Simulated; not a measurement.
# Ba2Zn2P2F2, r2SCAN: a self-consistent calculation at fixed positions

Program: an electronic-structure code (development build), plane waves with its own PAW datasets. The cell matches entry 7203812 of the Crystallography Open Database, at 1.007 times its volume per atom.

## Input

Lengths are in Å, energies in eV and positions fractional. Keys for the starting density, mixing and convergence are left out.

```yaml
crystal:
  lattice:
    - [4.165839, 0.0, 0.0]
    - [0.0, 4.165839, 0.0]
    - [0.0, 0.0, 9.479045]
  atoms:
    - { symbol: Ba, position: [0.25, 0.25, 0.33177] }
    - { symbol: Ba, position: [0.75, 0.75, 0.66823] }
    - { symbol: Zn, position: [0.25, 0.75, 0.0] }
    - { symbol: Zn, position: [0.75, 0.25, 0.0] }
    - { symbol: P, position: [0.75, 0.75, 0.1491] }
    - { symbol: P, position: [0.25, 0.25, 0.8509] }
    - { symbol: F, position: [0.25, 0.75, 0.5] }
    - { symbol: F, position: [0.75, 0.25, 0.5] }
kpoints:
  mp_grid: { grid: [4, 4, 2], shift: [0.0, 0.0, 0.0] }
magnetization:
  spin_polarized: false
scf:
  occupations: { method: cold, width: 0.0109 }
  lower_state_search: "off"
hamiltonian:
  pseudopotentials: { kind: paw }
  xc: r2scan
basis:
  ecutwfc: 500
```

## Result

- Free energy: -21729.1019 eV per cell, -2716.1377 eV per atom (its zero depends on the PAW datasets)
- Energy extrapolated to zero smearing: -21729.1019 eV per cell
- Valence electrons: 68
- k-points at the start of the run: 12
- Spin: not polarised

Electrons near each atom are the smooth valence density's integral over a sphere (radii in Å: Ba 1.40, Zn 1.40, P 1.39, F 0.96). The spheres may overlap, only waves up to 11 Å⁻¹ are summed, and the values aren't ionic charges.

| Atom | Electrons |
|---|---|
| Ba 1 | 7.37 |
| Ba 2 | 7.37 |
| Zn 3 | 11.29 |
| Zn 4 | 11.29 |
| P 5 | 4.61 |
| P 6 | 4.61 |
| F 7 | 6.74 |
| F 8 | 6.74 |

Long-wave Fourier components of the smooth valence density, as its integral over the cell times exp(-iG·r), in electrons:

| h k l | d, Å | Re | Im |
|---|---|---|---|
| 0 0 1 | 9.479 | 6.01 | 0.00 |
| 0 0 2 | 4.739 | 24.8 | 0.00 |
| 0 1 1 | 3.814 | -4.02 | 0.00 |
| 0 1 -1 | 3.814 | 4.02 | 0.00 |
| 1 0 1 | 3.814 | -4.02 | 0.00 |
| 1 0 -1 | 3.814 | 4.02 | 0.00 |
| 0 0 3 | 3.160 | 9.56 | 0.00 |
| 0 1 2 | 3.129 | 10.1 | 0.00 |
| 0 1 -2 | 3.129 | -10.1 | 0.00 |
| 1 0 2 | 3.129 | 10.1 | 0.00 |
| 1 0 -2 | 3.129 | -10.1 | 0.00 |
| 1 1 0 | 2.946 | 17.5 | 0.00 |
| 1 -1 0 | 2.946 | -17.5 | 0.00 |
| 1 1 1 | 2.813 | 6.70 | 0.00 |

This state isn't known to be the ground state.
